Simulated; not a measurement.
# Ga4Na, r2SCAN: a self-consistent calculation at fixed positions

Program: an electronic-structure code (development build), plane waves with its own PAW datasets. The cell is a crystal's, with a point defect. It was generated, and needn't be a real material.

## Input

Lengths are in Å, energies in eV and positions fractional. Keys for the starting density, mixing and convergence are left out.

```yaml
crystal:
  lattice:
    - [-0.040634, 4.239195, -0.028865]
    - [4.242657, -0.040634, -0.037874]
    - [2.151474, 2.13774, -5.659251]
  atoms:
    - { symbol: Ga, position: [0.735617, 0.246719, 0.498475] }
    - { symbol: Na, position: [0.258768, 0.755406, 0.489175] }
    - { symbol: Ga, position: [0.00048, 0.996766, 0.004669] }
    - { symbol: Ga, position: [0.392467, 0.38922, 0.224521] }
    - { symbol: Ga, position: [0.606817, 0.623601, 0.777125] }
kpoints:
  mp_grid: { grid: [5, 5, 3], shift: [0.5, 0.5, 0.5] }
magnetization:
  spin_polarized: false
scf:
  occupations: { method: gaussian, width: 0.0153 }
  lower_state_search: "off"
hamiltonian:
  pseudopotentials: { kind: paw }
  xc: r2scan
basis:
  ecutwfc: 500
```

## Result

- Free energy: -16648.6186 eV per cell, -3329.7237 eV per atom (its zero depends on the PAW datasets)
- Energy extrapolated to zero smearing: -16648.6183 eV per cell
- Valence electrons: 61
- k-points at the start of the run: 38
- Spin: not polarised

Electrons near each atom are the smooth valence density's integral over a sphere (radii in Å: Ga 1.40, Na 1.40). The spheres may overlap, only waves up to 11 Å⁻¹ are summed, and the values aren't ionic charges.

| Atom | Electrons |
|---|---|
| Ga 1 | 12.02 |
| Na 2 | 8.56 |
| Ga 3 | 11.59 |
| Ga 4 | 12.05 |
| Ga 5 | 12.01 |

Long-wave Fourier components of the smooth valence density, as its integral over the cell times exp(-iG·r), in electrons:

| h k l | d, Å | Re | Im |
|---|---|---|---|
| 0 0 1 | 5.625 | -4.28 | -1.02 |
| 0 1 1 | 3.993 | -6.01 | 3.72 |
| 1 0 1 | 3.985 | -4.18 | -3.31 |
| 1 0 0 | 3.948 | -7.23 | 2.96 |
| 0 1 0 | 3.945 | -4.56 | -2.24 |
| 1 -1 0 | 3.027 | 11.5 | 0.07 |
| 1 1 1 | 2.970 | 11.5 | -1.83 |
| 0 1 2 | 2.835 | 16.9 | -3.08 |
| 1 0 2 | 2.828 | 17.7 | 1.63 |
| 0 0 2 | 2.812 | 7.42 | 0.70 |
| 1 0 -1 | 2.789 | 18.7 | -1.98 |
| 0 1 -1 | 2.784 | 17.3 | 2.36 |
| 1 -1 -1 | 2.669 | 27.0 | 0.19 |
| 1 -1 1 | 2.663 | 24.8 | 0.59 |

This state isn't known to be the ground state.
